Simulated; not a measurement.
# Bi4Te2O6, PBE: a self-consistent calculation at fixed positions

Program: an electronic-structure code (development build), plane waves with its own PAW datasets. The cell is a known structure type with other elements put in, then strained and with its atoms displaced. It was generated, and needn't be a real material.

## Input

Lengths are in Å, energies in eV and positions fractional. Keys for the starting density, mixing and convergence are left out.

```yaml
crystal:
  lattice:
    - [6.300827, -0.016442, 0.005557]
    - [-0.029185, 11.1533, 0.018402]
    - [0.003497, 0.006523, 3.95681]
  atoms:
    - { symbol: Bi, position: [0.20153, 0.540067, 0.01977] }
    - { symbol: Bi, position: [0.843167, 0.439797, 0.97821] }
    - { symbol: Bi, position: [0.841397, 0.060086, 0.942552] }
    - { symbol: Bi, position: [0.195156, 0.94281, 0.062595] }
    - { symbol: Te, position: [0.435532, 0.24278, 0.553926] }
    - { symbol: Te, position: [0.561845, 0.756026, 0.508584] }
    - { symbol: O, position: [0.499446, 0.143436, 0.848573] }
    - { symbol: O, position: [0.4816, 0.893004, 0.851982] }
    - { symbol: O, position: [0.494399, 0.629165, 0.916106] }
    - { symbol: O, position: [0.510875, 0.355106, 0.817338] }
    - { symbol: O, position: [0.776423, 0.266515, 0.46966] }
    - { symbol: O, position: [0.254435, 0.762127, 0.442755] }
kpoints:
  mp_grid: { grid: [3, 2, 5], shift: [0.5, 0.0, 0.5] }
magnetization:
  spin_polarized: false
scf:
  occupations: { method: fermi_dirac }
  lower_state_search: "off"
hamiltonian:
  pseudopotentials: { kind: paw }
  xc: pbe
basis:
  ecutwfc: 420
```

## Result

- Free energy: -66935.2068 eV per cell, -5577.9339 eV per atom (its zero depends on the PAW datasets)
- Energy extrapolated to zero smearing: -66935.1293 eV per cell
- Valence electrons: 128
- k-points at the start of the run: 16
- Spin: not polarised

Electrons near each atom are the smooth valence density's integral over a sphere (radii in Å: Bi 1.40, Te 1.40, O 0.95). The spheres may overlap, only waves up to 11 Å⁻¹ are summed, and the values aren't ionic charges.

| Atom | Electrons |
|---|---|
| Bi 1 | 12.89 |
| Bi 2 | 12.75 |
| Bi 3 | 12.71 |
| Bi 4 | 12.86 |
| Te 5 | 15.58 |
| Te 6 | 14.04 |
| O 7 | 5.93 |
| O 8 | 5.62 |
| O 9 | 5.56 |
| O 10 | 5.88 |
| O 11 | 5.46 |
| O 12 | 5.57 |

Long-wave Fourier components of the smooth valence density, as its integral over the cell times exp(-iG·r), in electrons:

| h k l | d, Å | Re | Im |
|---|---|---|---|
| 0 1 0 | 11.153 | 1.24 | -3.28 |
| 1 0 0 | 6.301 | -25.0 | -3.55 |
| 0 2 0 | 5.577 | -1.73 | 3.77 |
| 1 -1 0 | 5.498 | -17.3 | 1.36 |
| 1 1 0 | 5.474 | 14.4 | -3.38 |
| 1 -2 0 | 4.187 | 35.1 | -4.65 |
| 1 2 0 | 4.165 | 36.4 | -1.98 |
| 0 0 1 | 3.957 | 19.4 | 16.8 |
| 0 1 1 | 3.733 | 7.31 | 0.30 |
| 0 1 -1 | 3.725 | -11.8 | -1.49 |
| 0 3 0 | 3.718 | -2.93 | 1.25 |
| 1 0 1 | 3.353 | 13.2 | -19.5 |
| 1 0 -1 | 3.348 | 27.5 | 14.8 |
| 0 2 1 | 3.232 | 54.0 | -4.86 |

This state isn't known to be the ground state.
